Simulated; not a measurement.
# KCeO3, r2SCAN: a self-consistent calculation at fixed positions

Program: an electronic-structure code (development build), plane waves with its own PAW datasets. The cell is a known structure type with other elements put in, at an estimated volume. It was generated, and needn't be a real material.

## Input

Lengths are in Å, energies in eV and positions fractional. Keys for the starting density, mixing and convergence are left out.

```yaml
crystal:
  lattice:
    - [4.440232, 0.0, 0.0]
    - [0.0, 4.440232, 0.0]
    - [0.0, 0.0, 4.440232]
  atoms:
    - { symbol: K, position: [0.0, 0.0, 0.0] }
    - { symbol: Ce, position: [0.5, 0.5, 0.5] }
    - { symbol: O, position: [0.5, 0.5, 0.0] }
    - { symbol: O, position: [0.0, 0.5, 0.5] }
    - { symbol: O, position: [0.5, 0.0, 0.5] }
kpoints:
  mp_grid: { grid: [4, 4, 4], shift: [0.5, 0.5, 0.5] }
magnetization:
  spin_polarized: false
scf:
  occupations: { method: fermi_dirac }
  lower_state_search: standard
hamiltonian:
  pseudopotentials: { kind: paw }
  xc: r2scan
basis:
  ecutwfc: 500
```

## Result

- Free energy: -9842.4647 eV per cell, -1968.4929 eV per atom (its zero depends on the PAW datasets)
- Energy extrapolated to zero smearing: -9842.3535 eV per cell
- Valence electrons: 39
- k-points at the start of the run: 4
- Spin: not polarised

Electrons near each atom are the smooth valence density's integral over a sphere (radii in Å: K 1.40, Ce 1.40, O 0.95). The spheres may overlap, only waves up to 11 Å⁻¹ are summed, and the values aren't ionic charges.

| Atom | Electrons |
|---|---|
| K 1 | 7.81 |
| Ce 2 | 9.56 |
| O 3 | 5.60 |
| O 4 | 5.60 |
| O 5 | 5.60 |

Long-wave Fourier components of the smooth valence density, as its integral over the cell times exp(-iG·r), in electrons:

| h k l | d, Å | Re | Im |
|---|---|---|---|
| 0 0 1 | 4.440 | -6.11 | 0.00 |
| 0 1 0 | 4.440 | -6.11 | 0.00 |
| 1 0 0 | 4.440 | -6.11 | 0.00 |
| 0 1 1 | 3.140 | 5.44 | 0.00 |
| 0 1 -1 | 3.140 | 5.44 | 0.00 |
| 1 0 1 | 3.140 | 5.44 | 0.00 |
| 1 0 -1 | 3.140 | 5.44 | 0.00 |
| 1 1 0 | 3.140 | 5.44 | 0.00 |
| 1 -1 0 | 3.140 | 5.44 | 0.00 |
| 1 1 1 | 2.564 | 12.9 | 0.00 |
| 1 1 -1 | 2.564 | 12.9 | 0.00 |
| 1 -1 1 | 2.564 | 12.9 | 0.00 |
| 1 -1 -1 | 2.564 | 12.9 | 0.00 |
| 0 0 2 | 2.220 | 16.1 | 0.00 |

This state isn't known to be the ground state.
